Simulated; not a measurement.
# Bi2V2O8, PBE +U: a self-consistent calculation at fixed positions

Program: an electronic-structure code (development build), plane waves with its own PAW datasets. The cell matches entry 9013437 of the Crystallography Open Database, at 1.030 times its volume per atom.

## Input

Lengths are in Å, energies in eV and positions fractional. Keys for the starting density, mixing and convergence are left out.

```yaml
crystal:
  lattice:
    - [-2.64004133, 2.57025134, 5.90700082]
    - [2.64004133, -2.57025134, 5.90700082]
    - [2.60531803, 2.57025134, -5.90700082]
  atoms:
    - { symbol: Bi, position: [0.8835, 0.6335, 0.25] }
    - { symbol: Bi, position: [0.1165, 0.3665, 0.75] }
    - { symbol: V, position: [0.38, 0.13, 0.25] }
    - { symbol: V, position: [0.62, 0.87, 0.75] }
    - { symbol: O, position: [0.7159, 0.3547, 0.6542] }
    - { symbol: O, position: [0.2005, 0.0617, 0.8458] }
    - { symbol: O, position: [0.2841, 0.6453, 0.3458] }
    - { symbol: O, position: [0.7995, 0.9383, 0.1542] }
    - { symbol: O, position: [0.8303, 0.7099, 0.6416] }
    - { symbol: O, position: [0.5683, 0.1887, 0.8584] }
    - { symbol: O, position: [0.1697, 0.2901, 0.3584] }
    - { symbol: O, position: [0.4317, 0.8113, 0.1416] }
kpoints:
  mp_grid: { grid: [4, 4, 5], shift: [0.5, 0.5, 0.0] }
magnetization:
  spin_polarized: true
scf:
  occupations: { method: fermi_dirac }
hamiltonian:
  pseudopotentials: { kind: paw }
  xc: pbe
  hubbard:
    projectors: all-electron-ortho-atomic
    sites: [{ species: V, l: d, u: 5.63, j: 0.88 }]
basis:
  ecutwfc: 420
```

## Result

- Free energy: -35150.7335 eV per cell, -2929.2278 eV per atom (its zero depends on the PAW datasets)
- Energy extrapolated to zero smearing: -35150.7335 eV per cell
- Valence electrons: 104
- k-points at the start of the run: 40
- Spin: collinear, with every site's spin moment under 0.01 μB

Electrons near each atom are the smooth valence density's integral over a sphere (radii in Å: Bi 1.40, V 1.40, O 0.95). The spheres may overlap, only waves up to 11 Å⁻¹ are summed, and the values aren't ionic charges.

| Atom | Electrons |
|---|---|
| Bi 1 | 12.49 |
| Bi 2 | 12.49 |
| V 3 | 14.27 |
| V 4 | 14.27 |
| O 5 | 5.71 |
| O 6 | 5.71 |
| O 7 | 5.71 |
| O 8 | 5.71 |
| O 9 | 5.69 |
| O 10 | 5.69 |
| O 11 | 5.69 |
| O 12 | 5.69 |

Long-wave Fourier components of the smooth valence density, as its integral over the cell times exp(-iG·r), in electrons:

| h k l | d, Å | Re | Im |
|---|---|---|---|
| 1 1 -1 | 5.907 | -5.32 | 0.00 |
| 1 0 -1 | 4.794 | 4.24 | 0.00 |
| 0 1 0 | 4.794 | 4.24 | 0.00 |
| 0 1 -1 | 4.714 | 2.32 | 0.00 |
| 1 0 0 | 4.714 | -2.32 | 0.00 |
| 2 1 -2 | 3.149 | -6.88 | 0.00 |
| 1 2 -1 | 3.149 | -6.88 | 0.00 |
| 1 2 -2 | 3.126 | 12.0 | 0.00 |
| 2 1 -1 | 3.126 | -12.0 | 0.00 |
| 0 2 -1 | 3.126 | 32.3 | 0.00 |
| 2 0 -1 | 3.126 | -32.3 | 0.00 |
| 1 1 0 | 3.111 | -33.5 | 0.00 |
| 1 1 -2 | 3.111 | 33.5 | 0.00 |
| 2 2 -2 | 2.954 | -17.0 | 0.00 |

This state isn't known to be the ground state.
